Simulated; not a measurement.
# SrSi6B2Sn, r2SCAN: a self-consistent calculation at fixed positions

Program: an electronic-structure code (development build), plane waves with its own PAW datasets. The cell is a known structure type with other elements put in, at an estimated volume. It was generated, and needn't be a real material.

## Input

Lengths are in Å, energies in eV and positions fractional. Keys for the starting density, mixing and convergence are left out.

```yaml
crystal:
  lattice:
    - [2.744406, 4.753448, 0.0]
    - [-2.744406, 4.753448, 0.0]
    - [-2.744406, 1.584479, 6.209022]
  atoms:
    - { symbol: Sr, position: [0.0, 0.0, 0.0] }
    - { symbol: Si, position: [0.46, 0.213, 0.738] }
    - { symbol: Si, position: [0.327, 0.722, 0.738] }
    - { symbol: Si, position: [0.951, 0.589, 0.738] }
    - { symbol: Si, position: [0.54, 0.787, 0.262] }
    - { symbol: Si, position: [0.673, 0.278, 0.262] }
    - { symbol: Si, position: [0.049, 0.411, 0.262] }
    - { symbol: B, position: [0.262, 0.476, 0.786] }
    - { symbol: B, position: [0.738, 0.524, 0.214] }
    - { symbol: Sn, position: [0.5, 0.0, 0.5] }
kpoints:
  mp_grid: { grid: [4, 4, 3], shift: [0.0, 0.5, 0.0] }
magnetization:
  spin_polarized: false
scf:
  occupations: { method: methfessel_paxton, width: 0.0464 }
  lower_state_search: "off"
hamiltonian:
  pseudopotentials: { kind: paw }
  xc: r2scan
basis:
  ecutwfc: 500
```

## Result

- Free energy: -13708.9538 eV per cell, -1370.8954 eV per atom (its zero depends on the PAW datasets)
- Energy extrapolated to zero smearing: -13708.9534 eV per cell
- Valence electrons: 54
- k-points at the start of the run: 24
- Spin: not polarised

Electrons near each atom are the smooth valence density's integral over a sphere (radii in Å: Sr 1.40, Si 1.40, B 1.15, Sn 1.40). The spheres may overlap, only waves up to 11 Å⁻¹ are summed, and the values aren't ionic charges.

| Atom | Electrons |
|---|---|
| Sr 1 | 8.26 |
| Si 2 | 4.33 |
| Si 3 | 4.34 |
| Si 4 | 4.33 |
| Si 5 | 4.33 |
| Si 6 | 4.34 |
| Si 7 | 4.33 |
| B 8 | 4.63 |
| B 9 | 4.63 |
| Sn 10 | 13.26 |

Long-wave Fourier components of the smooth valence density, as its integral over the cell times exp(-iG·r), in electrons:

| h k l | d, Å | Re | Im |
|---|---|---|---|
| 0 0 1 | 6.209 | -4.15 | 0.00 |
| 0 1 1 | 4.606 | -6.61 | 0.00 |
| 1 1 0 | 4.606 | -6.60 | 0.00 |
| 1 0 0 | 4.606 | -6.61 | 0.00 |
| 1 1 1 | 4.234 | 9.00 | 0.00 |
| 0 1 0 | 4.234 | 8.96 | 0.00 |
| 1 0 -1 | 4.234 | 8.97 | 0.00 |
| 0 1 2 | 3.326 | 20.1 | 0.00 |
| 1 1 -1 | 3.326 | 20.1 | 0.00 |
| 1 0 1 | 3.326 | 20.1 | 0.00 |
| 0 0 2 | 3.104 | 2.98 | 0.00 |
| 1 0 -2 | 2.932 | -3.51 | 0.00 |
| 1 1 2 | 2.932 | -3.53 | 0.00 |
| 0 1 -1 | 2.932 | -3.51 | 0.00 |

This state isn't known to be the ground state.
